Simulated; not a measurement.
# SrCd3Sb2CrF6, a composed functional: a self-consistent calculation at fixed positions

Program: an electronic-structure code (development build), plane waves with its own PAW datasets. The cell is a stack of two films. It was generated, and needn't be a real material.

## Input

Lengths are in Å, energies in eV and positions fractional. Keys for the starting density, mixing and convergence are left out.

```yaml
crystal:
  lattice:
    - [4.947996, 0.002431, -0.000495]
    - [2.476217, 4.522287, -0.000853]
    - [-0.001273, -0.001708, 12.739377]
  atoms:
    - { symbol: Sr, position: [0.933101, 0.338768, 0.06517] }
    - { symbol: Cd, position: [0.312119, 0.619548, 0.402138] }
    - { symbol: Cd, position: [0.635471, 0.982986, 0.264658] }
    - { symbol: Sb, position: [0.289423, 0.622995, 0.198984] }
    - { symbol: Sb, position: [0.633163, 0.956403, 0.476667] }
    - { symbol: Cd, position: [0.762872, 0.427099, 0.821987] }
    - { symbol: Cr, position: [0.41595, 0.082309, 0.630718] }
    - { symbol: F, position: [0.951536, 0.736678, 0.882505] }
    - { symbol: F, position: [0.423974, 0.749736, 0.7226] }
    - { symbol: F, position: [0.826096, 0.878651, 0.614021] }
    - { symbol: F, position: [0.497795, 0.206753, 0.77441] }
    - { symbol: F, position: [0.045236, 0.098825, 0.92762] }
    - { symbol: F, position: [0.02107, 0.283438, 0.670384] }
kpoints:
  mp_grid: { grid: [4, 4, 2], shift: [0.0, 0.5, 0.0] }
magnetization:
  spin_polarized: false
scf:
  occupations: { method: fermi_dirac }
  lower_state_search: "off"
hamiltonian:
  pseudopotentials: { kind: paw }
  xc: { exchange: { b88: 0.27, pbe: 0.73 }, correlation: pbe }
basis:
  ecutwfc: 420
```

## Result

- Free energy: -49535.7624 eV per cell, -3810.4433 eV per atom (its zero depends on the PAW datasets)
- Energy extrapolated to zero smearing: -49535.5982 eV per cell
- Valence electrons: 156
- k-points at the start of the run: 16
- Spin: not polarised

Electrons near each atom are the smooth valence density's integral over a sphere (radii in Å: Sr 1.40, Cd 1.40, Sb 1.40, Cr 1.40, F 0.96). The spheres may overlap, only waves up to 11 Å⁻¹ are summed, and the values aren't ionic charges.

| Atom | Electrons |
|---|---|
| Sr 1 | 8.18 |
| Cd 2 | 18.75 |
| Cd 3 | 18.73 |
| Sb 4 | 13.23 |
| Sb 5 | 13.59 |
| Cd 6 | 18.69 |
| Cr 7 | 14.40 |
| F 8 | 6.60 |
| F 9 | 6.66 |
| F 10 | 6.82 |
| F 11 | 6.66 |
| F 12 | 6.74 |
| F 13 | 6.73 |

Long-wave Fourier components of the smooth valence density, as its integral over the cell times exp(-iG·r), in electrons:

| h k l | d, Å | Re | Im |
|---|---|---|---|
| 0 0 1 | 12.739 | -16.8 | 9.37 |
| 0 0 2 | 6.370 | -27.0 | 11.8 |
| 0 1 0 | 4.521 | 8.32 | 6.99 |
| 1 1 0 | 4.342 | -4.41 | 9.75 |
| 1 0 0 | 4.339 | -20.2 | 9.34 |
| 0 1 -1 | 4.261 | -43.1 | -12.6 |
| 0 1 1 | 4.260 | 4.55 | -17.0 |
| 0 0 3 | 4.247 | -8.33 | 4.16 |
| 1 1 -1 | 4.111 | -16.9 | -13.7 |
| 1 1 1 | 4.110 | 44.5 | -30.6 |
| 1 0 -1 | 4.107 | 44.5 | -2.92 |
| 1 0 1 | 4.107 | 14.3 | 20.9 |
| 0 1 -2 | 3.687 | 15.7 | 18.8 |
| 0 1 2 | 3.686 | -4.88 | -15.2 |

This state isn't known to be the ground state.
